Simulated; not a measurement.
# Tl4Zr2, a composed functional: a self-consistent calculation at fixed positions

Program: an electronic-structure code (development build), plane waves with its own PAW datasets. The cell is a known structure type with other elements put in, then strained and with its atoms displaced. It was generated, and needn't be a real material.

## Input

Lengths are in Å, energies in eV and positions fractional. Keys for the starting density, mixing and convergence are left out.

```yaml
crystal:
  lattice:
    - [4.400869, -0.011962, -0.006221]
    - [2.22407, -8.735381, -0.012124]
    - [0.006174, -0.004527, -4.381431]
  atoms:
    - { symbol: Tl, position: [0.656516, 0.469233, 0.77047] }
    - { symbol: Tl, position: [0.163004, 0.506368, 0.233718] }
    - { symbol: Zr, position: [0.100187, 0.802201, 0.768974] }
    - { symbol: Zr, position: [0.866264, 0.225518, 0.266903] }
    - { symbol: Tl, position: [0.478829, 0.105097, 0.74642] }
    - { symbol: Tl, position: [0.589195, 0.892674, 0.271266] }
kpoints:
  mp_grid: { grid: [3, 1, 3], shift: [0, 0, 0] }
magnetization:
  spin_polarized: false
scf:
  occupations: { method: fermi_dirac }
hamiltonian:
  pseudopotentials: { kind: paw }
  xc:
    exchange: pbe
    correlation: pbe
    exx: { coeff: 0.431, omega: 0.181 }
basis:
  ecutwfc: 420
```

## Result

The hybrid ran on the mesh above. Its free energy and density were then corrected to a 4×2×4 mesh, by adding the change that a PBE run showed between the two meshes.

- Free energy: -54174.5245 eV per cell, -9029.0874 eV per atom (its zero depends on the PAW datasets)
- Valence electrons: 76
- k-points at the start of the run: 5
- Spin: not polarised

Electrons near each atom are the smooth valence density's integral over a sphere (radii in Å: Tl 1.40, Zr 1.40). The spheres may overlap, only waves up to 11 Å⁻¹ are summed, and the values aren't ionic charges.

| Atom | Electrons |
|---|---|
| Tl 1 | 11.35 |
| Tl 2 | 11.32 |
| Zr 3 | 9.58 |
| Zr 4 | 9.65 |
| Tl 5 | 11.39 |
| Tl 6 | 11.41 |

Long-wave Fourier components of the smooth valence density, as its integral over the cell times exp(-iG·r), in electrons:

| h k l | d, Å | Re | Im |
|---|---|---|---|
| 0 1 0 | 8.729 | 0.27 | -2.14 |
| 0 0 1 | 4.381 | 0.80 | -0.11 |
| 0 2 0 | 4.365 | 8.26 | 5.40 |
| 1 1 0 | 4.273 | -2.03 | 5.38 |
| 1 0 0 | 4.262 | -5.62 | 4.74 |
| 0 1 1 | 3.919 | -4.29 | 2.45 |
| 0 1 -1 | 3.913 | -1.50 | -0.75 |
| 1 2 0 | 3.519 | -16.5 | -0.49 |
| 1 -1 0 | 3.501 | -15.9 | -0.02 |
| 0 2 1 | 3.095 | 6.62 | 0.80 |
| 0 2 -1 | 3.089 | -3.87 | -0.56 |
| 1 1 1 | 3.064 | 1.66 | 9.85 |
| 1 0 1 | 3.058 | 1.58 | -9.07 |
| 1 1 -1 | 3.054 | 1.14 | -8.32 |

This state isn't known to be the ground state.
